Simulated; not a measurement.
# Zn16O15N, r2SCAN: a self-consistent calculation at fixed positions

Program: an electronic-structure code (development build), plane waves with its own PAW datasets. The cell is a crystal's, with a point defect. It was generated, and needn't be a real material.

## Input

Lengths are in Å, energies in eV and positions fractional. Keys for the starting density, mixing and convergence are left out.

```yaml
crystal:
  lattice:
    - [6.57626132, 0.0, 0.0]
    - [-3.28813066, 5.69520937, 0.0]
    - [0.0, 0.0, 10.62066204]
  atoms:
    - { symbol: Zn, position: [0.166666667, 0.833333333, 0.0] }
    - { symbol: Zn, position: [0.166666667, 0.833333333, 0.5] }
    - { symbol: Zn, position: [0.176821566, 0.338410783, 0.001843114] }
    - { symbol: Zn, position: [0.166666667, 0.333333333, 0.5] }
    - { symbol: Zn, position: [0.661589217, 0.823178434, 0.001843114] }
    - { symbol: Zn, position: [0.666666667, 0.833333333, 0.5] }
    - { symbol: Zn, position: [0.661589217, 0.338410783, 0.001843114] }
    - { symbol: Zn, position: [0.666666667, 0.333333333, 0.5] }
    - { symbol: Zn, position: [0.333333333, 0.666666667, 0.25] }
    - { symbol: Zn, position: [0.333333333, 0.666666667, 0.75] }
    - { symbol: Zn, position: [0.333333333, 0.166666667, 0.25] }
    - { symbol: Zn, position: [0.333333333, 0.166666667, 0.75] }
    - { symbol: Zn, position: [0.833333333, 0.666666667, 0.25] }
    - { symbol: Zn, position: [0.833333333, 0.666666667, 0.75] }
    - { symbol: Zn, position: [0.833333333, 0.166666667, 0.25] }
    - { symbol: Zn, position: [0.833333333, 0.166666667, 0.744251088] }
    - { symbol: O, position: [0.166666667, 0.833333333, 0.1895] }
    - { symbol: O, position: [0.166666667, 0.833333333, 0.6895] }
    - { symbol: O, position: [0.166666667, 0.333333333, 0.1895] }
    - { symbol: O, position: [0.166666667, 0.333333333, 0.6895] }
    - { symbol: O, position: [0.666666667, 0.833333333, 0.1895] }
    - { symbol: O, position: [0.666666667, 0.833333333, 0.6895] }
    - { symbol: O, position: [0.666666667, 0.333333333, 0.1895] }
    - { symbol: O, position: [0.666666667, 0.333333333, 0.6895] }
    - { symbol: O, position: [0.333333333, 0.666666667, 0.4395] }
    - { symbol: O, position: [0.333333333, 0.666666667, 0.9395] }
    - { symbol: O, position: [0.333333333, 0.166666667, 0.4395] }
    - { symbol: O, position: [0.333333333, 0.166666667, 0.9395] }
    - { symbol: O, position: [0.833333333, 0.666666667, 0.4395] }
    - { symbol: O, position: [0.833333333, 0.666666667, 0.9395] }
    - { symbol: O, position: [0.833333333, 0.166666667, 0.4395] }
    - { symbol: "N", position: [0.833333333, 0.166666667, 0.9395], spin: 1.0 }
kpoints:
  mp_grid: { grid: [3, 3, 2], shift: [0.0, 0.0, 0.0] }
magnetization:
  spin_polarized: true
scf:
  occupations: { method: fermi_dirac }
hamiltonian:
  pseudopotentials: { kind: paw }
  xc: r2scan
basis:
  ecutwfc: 500
```

## Result

- Free energy: -62132.3305 eV per cell, -1941.6353 eV per atom (its zero depends on the PAW datasets)
- Energy extrapolated to zero smearing: -62132.2817 eV per cell
- Valence electrons: 287
- k-points at the start of the run: 6
- Spin: collinear

Electrons near each atom are the smooth valence density's integral over a sphere (radii in Å: Zn 1.40, O 0.95, N 1.02). The spheres may overlap, only waves up to 11 Å⁻¹ are summed, and the values aren't ionic charges. The spin moments are the program's own, from other spheres that don't overlap.

| Atom | Electrons | Spin moment, μB |
|---|---|---|
| Zn 1 | 11.60 | 0.00 |
| Zn 2 | 11.60 | 0.00 |
| Zn 3 | 11.66 | 0.04 |
| Zn 4 | 11.61 | 0.00 |
| Zn 5 | 11.66 | 0.04 |
| Zn 6 | 11.61 | 0.00 |
| Zn 7 | 11.66 | 0.04 |
| Zn 8 | 11.61 | 0.00 |
| Zn 9 | 11.61 | 0.00 |
| Zn 10 | 11.60 | 0.00 |
| Zn 11 | 11.61 | 0.00 |
| Zn 12 | 11.60 | 0.00 |
| Zn 13 | 11.61 | 0.00 |
| Zn 14 | 11.60 | 0.00 |
| Zn 15 | 11.60 | 0.00 |
| Zn 16 | 11.67 | 0.02 |
| O 17 | 5.72 | 0.00 |
| O 18 | 5.72 | 0.00 |
| O 19 | 5.72 | 0.01 |
| O 20 | 5.72 | 0.01 |
| O 21 | 5.72 | 0.01 |
| O 22 | 5.72 | 0.01 |
| O 23 | 5.72 | 0.01 |
| O 24 | 5.72 | 0.01 |
| O 25 | 5.72 | 0.00 |
| O 26 | 5.72 | 0.05 |
| O 27 | 5.72 | 0.00 |
| O 28 | 5.72 | 0.05 |
| O 29 | 5.72 | 0.00 |
| O 30 | 5.72 | 0.05 |
| O 31 | 5.72 | 0.00 |
| N 32 | 4.70 | 0.52 |

Long-wave Fourier components of the smooth valence density, as its integral over the cell times exp(-iG·r), in electrons:

| h k l | d, Å | Re | Im |
|---|---|---|---|
| 0 0 1 | 10.621 | -1.35 | -0.77 |
| 1 0 0 | 5.695 | -1.64 | -1.50 |
| 1 -1 0 | 5.695 | 1.64 | -1.50 |
| 0 1 0 | 5.695 | -1.64 | 1.50 |
| 0 0 2 | 5.310 | -0.74 | -2.16 |
| 1 0 1 | 5.019 | -1.34 | -1.86 |
| 1 0 -1 | 5.019 | -2.16 | -1.63 |
| 0 1 1 | 5.019 | -2.16 | 1.63 |
| 0 1 -1 | 5.019 | -1.34 | 1.86 |
| 1 -1 1 | 5.019 | 2.16 | -1.63 |
| 1 -1 -1 | 5.019 | 1.34 | -1.86 |
| 1 0 2 | 3.884 | -0.02 | -1.78 |
| 1 0 -2 | 3.884 | -2.76 | -0.66 |
| 0 1 2 | 3.884 | -2.76 | 0.66 |

This state isn't known to be the ground state.
